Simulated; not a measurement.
# Ag2La2Ge4, r2SCANh: a self-consistent calculation at fixed positions

Program: an electronic-structure code (development build), plane waves with its own PAW datasets. The cell is a known structure type with other elements put in, at an estimated volume, with no exact symmetry. It was generated, and needn't be a real material.

## Input

Lengths are in Å, energies in eV and positions fractional. Keys for the starting density, mixing and convergence are left out.

```yaml
crystal:
  lattice:
    - [4.08068399, 0.00470429, -0.00946653]
    - [0.00470429, 4.0898638, -0.01741458]
    - [-0.02342556, -0.04309488, 10.03109418]
  atoms:
    - { symbol: Ag, position: [0.734691, 0.229697, 0.007552] }
    - { symbol: Ag, position: [0.1916, 0.774339, 0.967804] }
    - { symbol: La, position: [0.279587, 0.194184, 0.760732] }
    - { symbol: La, position: [0.728753, 0.78672, 0.22055] }
    - { symbol: Ge, position: [0.28735, 0.185037, 0.322091] }
    - { symbol: Ge, position: [0.728168, 0.745039, 0.686956] }
    - { symbol: Ge, position: [0.76112, 0.229214, 0.502741] }
    - { symbol: Ge, position: [0.226681, 0.796724, 0.472795] }
kpoints:
  mp_grid: { grid: [3, 3, 1], shift: [0, 0, 0] }
magnetization:
  spin_polarized: false
scf:
  occupations: { method: cold, width: 0.0248 }
hamiltonian:
  pseudopotentials: { kind: paw }
  xc: r2scanh
basis:
  ecutwfc: 500
```

## Result

The hybrid ran on the mesh above. Its free energy and density were then corrected to a 5×5×2 mesh, by adding the change that an r2SCAN run showed between the two meshes.

- Free energy: -44945.2337 eV per cell, -5618.1542 eV per atom (its zero depends on the PAW datasets)
- Valence electrons: 116
- k-points at the start of the run: 5
- Spin: not polarised

Electrons near each atom are the smooth valence density's integral over a sphere (radii in Å: Ag 1.40, La 1.40, Ge 1.40). The spheres may overlap, only waves up to 11 Å⁻¹ are summed, and the values aren't ionic charges.

| Atom | Electrons |
|---|---|
| Ag 1 | 18.23 |
| Ag 2 | 18.21 |
| La 3 | 8.40 |
| La 4 | 8.38 |
| Ge 5 | 13.32 |
| Ge 6 | 13.04 |
| Ge 7 | 12.95 |
| Ge 8 | 13.16 |

Long-wave Fourier components of the smooth valence density, as its integral over the cell times exp(-iG·r), in electrons:

| h k l | d, Å | Re | Im |
|---|---|---|---|
| 0 0 1 | 10.031 | 0.89 | 1.23 |
| 0 0 2 | 5.015 | 24.4 | 7.70 |
| 0 1 0 | 4.090 | 16.6 | 0.71 |
| 1 0 0 | 4.081 | 0.22 | 1.20 |
| 0 1 -1 | 3.798 | 8.32 | 4.70 |
| 1 0 -1 | 3.786 | 10.1 | 0.57 |
| 0 1 1 | 3.776 | -12.1 | -2.75 |
| 1 0 1 | 3.774 | -4.37 | 3.52 |
| 0 0 3 | 3.344 | 21.8 | -1.06 |
| 0 1 -2 | 3.183 | -3.59 | -7.91 |
| 1 0 -2 | 3.172 | -17.5 | -0.06 |
| 1 0 2 | 3.158 | 35.3 | 3.33 |
| 0 1 2 | 3.156 | 9.18 | 1.56 |
| 1 1 0 | 2.892 | 16.8 | 1.03 |

This state isn't known to be the ground state.
